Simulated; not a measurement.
# Fe2Li2As2, r2SCAN: a self-consistent calculation at fixed positions

Program: an electronic-structure code (development build), plane waves with its own PAW datasets. The cell is strained, with displaced atoms. It was generated, and needn't be a real material.

## Input

Lengths are in Å, energies in eV and positions fractional. Keys for the starting density, mixing and convergence are left out.

```yaml
crystal:
  lattice:
    - [3.78775, -0.041037, -0.08294]
    - [-0.041037, 3.655991, 0.086656]
    - [-0.139456, 0.145705, 6.295205]
  atoms:
    - { symbol: Fe, position: [0.972224, 0.951934, 0.990257] }
    - { symbol: Fe, position: [0.449186, 0.464918, 0.046206] }
    - { symbol: Li, position: [0.528295, 0.019671, 0.705877] }
    - { symbol: Li, position: [0.048833, 0.545722, 0.226191] }
    - { symbol: As, position: [0.471247, 0.006802, 0.286861] }
    - { symbol: As, position: [0.016749, 0.501146, 0.762494] }
kpoints:
  mp_grid: { grid: [5, 5, 3], shift: [0.0, 0.5, 0.5] }
magnetization:
  spin_polarized: false
scf:
  occupations: { method: fermi_dirac }
  lower_state_search: "off"
hamiltonian:
  pseudopotentials: { kind: paw }
  xc: r2scan
basis:
  ecutwfc: 500
```

## Result

- Free energy: -19110.1424 eV per cell, -3185.0237 eV per atom (its zero depends on the PAW datasets)
- Energy extrapolated to zero smearing: -19110.0552 eV per cell
- Valence electrons: 68
- k-points at the start of the run: 38
- Spin: not polarised

Electrons near each atom are the smooth valence density's integral over a sphere (radii in Å: Fe 1.40, Li 1.40, As 1.40). The spheres may overlap, only waves up to 11 Å⁻¹ are summed, and the values aren't ionic charges.

| Atom | Electrons |
|---|---|
| Fe 1 | 16.03 |
| Fe 2 | 16.13 |
| Li 3 | 2.98 |
| Li 4 | 4.00 |
| As 5 | 14.29 |
| As 6 | 14.33 |

Long-wave Fourier components of the smooth valence density, as its integral over the cell times exp(-iG·r), in electrons:

| h k l | d, Å | Re | Im |
|---|---|---|---|
| 0 0 1 | 6.286 | 26.5 | -3.09 |
| 1 0 0 | 3.784 | 0.53 | -5.38 |
| 0 1 0 | 3.652 | -0.24 | 0.96 |
| 1 0 -1 | 3.306 | 7.95 | -22.6 |
| 0 1 1 | 3.223 | -4.56 | -11.6 |
| 1 0 1 | 3.182 | 1.97 | 19.3 |
| 0 0 2 | 3.143 | -1.47 | -0.38 |
| 0 1 -1 | 3.097 | -3.10 | 13.9 |
| 1 -1 0 | 2.655 | -0.56 | -1.32 |
| 1 1 0 | 2.602 | -2.79 | 11.5 |
| 1 -1 -1 | 2.504 | 23.7 | 2.77 |
| 1 0 -2 | 2.471 | 2.03 | -2.74 |
| 0 1 2 | 2.438 | 0.84 | 9.86 |
| 1 1 1 | 2.406 | 17.9 | 7.52 |

This state isn't known to be the ground state.
